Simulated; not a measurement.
# F8Cr2Re2, r2SCAN: a self-consistent calculation at fixed positions

Program: an electronic-structure code (development build), plane waves with its own PAW datasets. The cell is a known structure type with other elements put in, at an estimated volume. It was generated, and needn't be a real material.

## Input

Lengths are in Å, energies in eV and positions fractional. Keys for the starting density, mixing and convergence are left out.

```yaml
crystal:
  lattice:
    - [4.906206, 2.989971, 0.0]
    - [4.906206, -2.989971, 0.0]
    - [0.168111, 0.0, -4.838158]
  atoms:
    - { symbol: F, position: [0.1249, 0.1249, 0.218] }
    - { symbol: F, position: [0.8751, 0.8751, 0.782] }
    - { symbol: Cr, position: [0.253, 0.253, 0.495] }
    - { symbol: Cr, position: [0.747, 0.747, 0.505] }
    - { symbol: F, position: [0.3786, 0.918, 0.7067] }
    - { symbol: F, position: [0.082, 0.6214, 0.2933] }
    - { symbol: F, position: [0.6214, 0.082, 0.2933] }
    - { symbol: F, position: [0.918, 0.3786, 0.7067] }
    - { symbol: F, position: [0.4104, 0.4104, 0.755] }
    - { symbol: F, position: [0.5896, 0.5896, 0.245] }
    - { symbol: Re, position: [0.7737, 0.2263, 0.0] }
    - { symbol: Re, position: [0.2263, 0.7737, 0.0] }
kpoints:
  mp_grid: { grid: [4, 4, 4], shift: [0.5, 0.5, 0.0] }
magnetization:
  spin_polarized: false
scf:
  occupations: { method: fermi_dirac, width: 0.0158 }
  lower_state_search: "off"
hamiltonian:
  pseudopotentials: { kind: paw }
  xc: r2scan
basis:
  ecutwfc: 500
```

## Result

- Free energy: -34995.5502 eV per cell, -2916.2958 eV per atom (its zero depends on the PAW datasets)
- Energy extrapolated to zero smearing: -34995.5403 eV per cell
- Valence electrons: 114
- k-points at the start of the run: 22
- Spin: not polarised

Electrons near each atom are the smooth valence density's integral over a sphere (radii in Å: F 0.96, Cr 1.40, Re 1.40). The spheres may overlap, only waves up to 11 Å⁻¹ are summed, and the values aren't ionic charges.

| Atom | Electrons |
|---|---|
| F 1 | 6.81 |
| F 2 | 6.81 |
| Cr 3 | 13.86 |
| Cr 4 | 13.86 |
| F 5 | 6.82 |
| F 6 | 6.82 |
| F 7 | 6.82 |
| F 8 | 6.82 |
| F 9 | 6.75 |
| F 10 | 6.75 |
| Re 11 | 13.77 |
| Re 12 | 13.77 |

Long-wave Fourier components of the smooth valence density, as its integral over the cell times exp(-iG·r), in electrons:

| h k l | d, Å | Re | Im |
|---|---|---|---|
| 1 0 0 | 5.106 | 3.22 | 0.00 |
| 0 1 0 | 5.106 | 3.22 | 0.00 |
| 1 1 0 | 4.903 | -1.95 | 0.00 |
| 0 0 1 | 4.838 | -4.09 | 0.00 |
| 1 0 1 | 3.544 | 3.97 | 0.00 |
| 0 1 1 | 3.544 | 3.97 | 0.00 |
| 1 1 1 | 3.505 | 41.1 | 0.00 |
| 1 0 -1 | 3.481 | 4.37 | 0.00 |
| 0 1 -1 | 3.481 | 4.37 | 0.00 |
| 1 1 -1 | 3.386 | 40.7 | 0.00 |
| 1 -1 0 | 2.990 | 3.72 | 0.00 |
| 2 1 0 | 2.868 | -5.26 | 0.00 |
| 1 2 0 | 2.868 | -5.26 | 0.00 |
| 2 0 0 | 2.553 | -20.0 | 0.00 |

This state isn't known to be the ground state.
